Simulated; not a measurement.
# CrGa8N9, PBE: a self-consistent calculation at fixed positions

Program: an electronic-structure code (development build), plane waves with its own PAW datasets. The cell is a slab in vacuum. It was generated, and needn't be a real material.

## Input

Lengths are in Å, energies in eV and positions fractional. Keys for the starting density, mixing and convergence are left out.

```yaml
crystal:
  lattice:
    - [9.76245642, 0.0, 0.0]
    - [-4.88122821, 8.45453526, 0.0]
    - [0.0, 0.0, 12.0]
  atoms:
    - { symbol: Cr, position: [0.0, 0.0, 0.5], spin: 2.0 }
    - { symbol: Ga, position: [0.0, 0.333333333, 0.5] }
    - { symbol: Ga, position: [0.0, 0.666666667, 0.5] }
    - { symbol: Ga, position: [0.333333333, 0.0, 0.5] }
    - { symbol: Ga, position: [0.333333333, 0.333333333, 0.5] }
    - { symbol: Ga, position: [0.333333333, 0.666666667, 0.5] }
    - { symbol: Ga, position: [0.666666667, 0.0, 0.5] }
    - { symbol: Ga, position: [0.666666667, 0.333333333, 0.5] }
    - { symbol: Ga, position: [0.666666667, 0.666666667, 0.5] }
    - { symbol: "N", position: [0.110954086, 0.221908171, 0.5] }
    - { symbol: "N", position: [0.111111111, 0.555555556, 0.5] }
    - { symbol: "N", position: [0.110954086, 0.889045914, 0.5] }
    - { symbol: "N", position: [0.444444444, 0.222222222, 0.5] }
    - { symbol: "N", position: [0.444444444, 0.555555556, 0.5] }
    - { symbol: "N", position: [0.444444444, 0.888888889, 0.5] }
    - { symbol: "N", position: [0.777777778, 0.222222222, 0.5] }
    - { symbol: "N", position: [0.777777778, 0.555555556, 0.5] }
    - { symbol: "N", position: [0.778091829, 0.889045914, 0.5] }
kpoints:
  mp_grid: { grid: [2, 2, 1], shift: [0.0, 0.0, 0.0] }
magnetization:
  spin_polarized: true
scf:
  occupations: { method: fermi_dirac }
hamiltonian:
  pseudopotentials: { kind: paw }
  xc: pbe
basis:
  ecutwfc: 420
total_charge: 1
```

## Result

- Free energy: -37096.5070 eV per cell, -2060.9171 eV per atom (its zero depends on the PAW datasets)
- Energy extrapolated to zero smearing: -37096.4371 eV per cell
- Valence electrons: 162
- k-points at the start of the run: 2
- Spin: collinear
- Total spin moment of the cell: about 2.0 μB

Electrons near each atom are the smooth valence density's integral over a sphere (radii in Å: Cr 1.40, Ga 1.40, N 1.02). The spheres may overlap, only waves up to 11 Å⁻¹ are summed, and the values aren't ionic charges. The spin moments are the program's own, from other spheres that don't overlap.

| Atom | Electrons | Spin moment, μB |
|---|---|---|
| Cr 1 | 13.84 | 1.69 |
| Ga 2 | 12.72 | 0.00 |
| Ga 3 | 12.72 | 0.00 |
| Ga 4 | 12.72 | 0.00 |
| Ga 5 | 12.72 | 0.00 |
| Ga 6 | 12.74 | 0.00 |
| Ga 7 | 12.72 | 0.00 |
| Ga 8 | 12.73 | 0.00 |
| Ga 9 | 12.72 | 0.00 |
| N 10 | 4.94 | -0.08 |
| N 11 | 4.94 | -0.01 |
| N 12 | 4.94 | -0.08 |
| N 13 | 4.94 | -0.01 |
| N 14 | 4.94 | -0.01 |
| N 15 | 4.94 | -0.01 |
| N 16 | 4.94 | -0.01 |
| N 17 | 4.94 | -0.01 |
| N 18 | 4.94 | -0.08 |

Long-wave Fourier components of the smooth valence density, as its integral over the cell times exp(-iG·r), in electrons:

| h k l | d, Å | Re | Im |
|---|---|---|---|
| 0 0 1 | 12.000 | -158 | 0.00 |
| 0 1 0 | 8.454 | 0.80 | -0.05 |
| 1 0 0 | 8.454 | 0.80 | 0.05 |
| 1 -1 0 | 8.454 | 0.80 | -0.05 |
| 0 1 1 | 6.911 | -0.75 | 0.04 |
| 0 1 -1 | 6.911 | -0.75 | 0.04 |
| 1 0 1 | 6.911 | -0.75 | -0.04 |
| 1 0 -1 | 6.911 | -0.75 | -0.04 |
| 1 -1 1 | 6.911 | -0.75 | 0.04 |
| 1 -1 -1 | 6.911 | -0.75 | 0.04 |
| 0 0 2 | 6.000 | 146 | 0.00 |
| 0 1 2 | 4.893 | 0.62 | -0.02 |
| 0 1 -2 | 4.893 | 0.62 | -0.02 |
| 1 0 2 | 4.893 | 0.62 | 0.02 |

This state isn't known to be the ground state.
